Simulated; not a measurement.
# Ag2P2Na2, HSE06: a self-consistent calculation at fixed positions

Program: an electronic-structure code (development build), plane waves with its own PAW datasets. The cell is a known structure type with other elements put in, then strained and with its atoms displaced. It was generated, and needn't be a real material.

## Input

Lengths are in Å, energies in eV and positions fractional. Keys for the starting density, mixing and convergence are left out.

```yaml
crystal:
  lattice:
    - [2.122661, 3.646391, 0.014576]
    - [-2.097526, 3.63188, 0.058233]
    - [-0.080033, 0.077062, 7.691462]
  atoms:
    - { symbol: Ag, position: [0.396873, 0.285261, 0.741203] }
    - { symbol: Ag, position: [0.683163, 0.649513, 0.250681] }
    - { symbol: P, position: [0.347844, 0.287577, 0.265192] }
    - { symbol: P, position: [0.6597, 0.664431, 0.756366] }
    - { symbol: Na, position: [0.000864, 0.993142, 0.006208] }
    - { symbol: Na, position: [0.994174, 0.999492, 0.498599] }
kpoints:
  mp_grid: { grid: [3, 3, 1], shift: [0, 0, 0] }
magnetization:
  spin_polarized: false
scf:
  occupations: { method: fermi_dirac }
hamiltonian:
  pseudopotentials: { kind: paw }
  xc: hse06
basis:
  ecutwfc: 420
```

## Result

The hybrid ran on the mesh above. Its free energy and density were then corrected to a 5×5×3 mesh, by adding the change that a PBE run showed between the two meshes.

- Free energy: -19673.0600 eV per cell, -3278.8433 eV per atom (its zero depends on the PAW datasets)
- Valence electrons: 66
- k-points at the start of the run: 5
- Spin: not polarised

Electrons near each atom are the smooth valence density's integral over a sphere (radii in Å: Ag 1.40, P 1.39, Na 1.40). The spheres may overlap, only waves up to 11 Å⁻¹ are summed, and the values aren't ionic charges.

| Atom | Electrons |
|---|---|
| Ag 1 | 18.32 |
| Ag 2 | 18.28 |
| P 3 | 4.53 |
| P 4 | 4.57 |
| Na 5 | 8.30 |
| Na 6 | 8.34 |

Long-wave Fourier components of the smooth valence density, as its integral over the cell times exp(-iG·r), in electrons:

| h k l | d, Å | Re | Im |
|---|---|---|---|
| 0 0 1 | 7.689 | -1.30 | -0.41 |
| 0 0 2 | 3.845 | -20.0 | -1.19 |
| 1 0 0 | 3.662 | -5.72 | 4.72 |
| 0 1 0 | 3.639 | 0.91 | -2.36 |
| 1 1 0 | 3.639 | -1.46 | 0.80 |
| 0 1 1 | 3.325 | 20.3 | 5.32 |
| 1 0 -1 | 3.316 | -16.2 | 5.84 |
| 1 1 1 | 3.315 | -20.0 | 0.39 |
| 1 0 1 | 3.296 | 17.5 | -5.13 |
| 1 1 -1 | 3.264 | 20.7 | -2.10 |
| 0 1 -1 | 3.254 | -19.8 | -2.83 |
| 0 1 2 | 2.681 | 21.7 | 2.00 |
| 1 1 2 | 2.670 | 25.6 | 0.14 |
| 1 0 -2 | 2.662 | 28.5 | -3.86 |

This state isn't known to be the ground state.
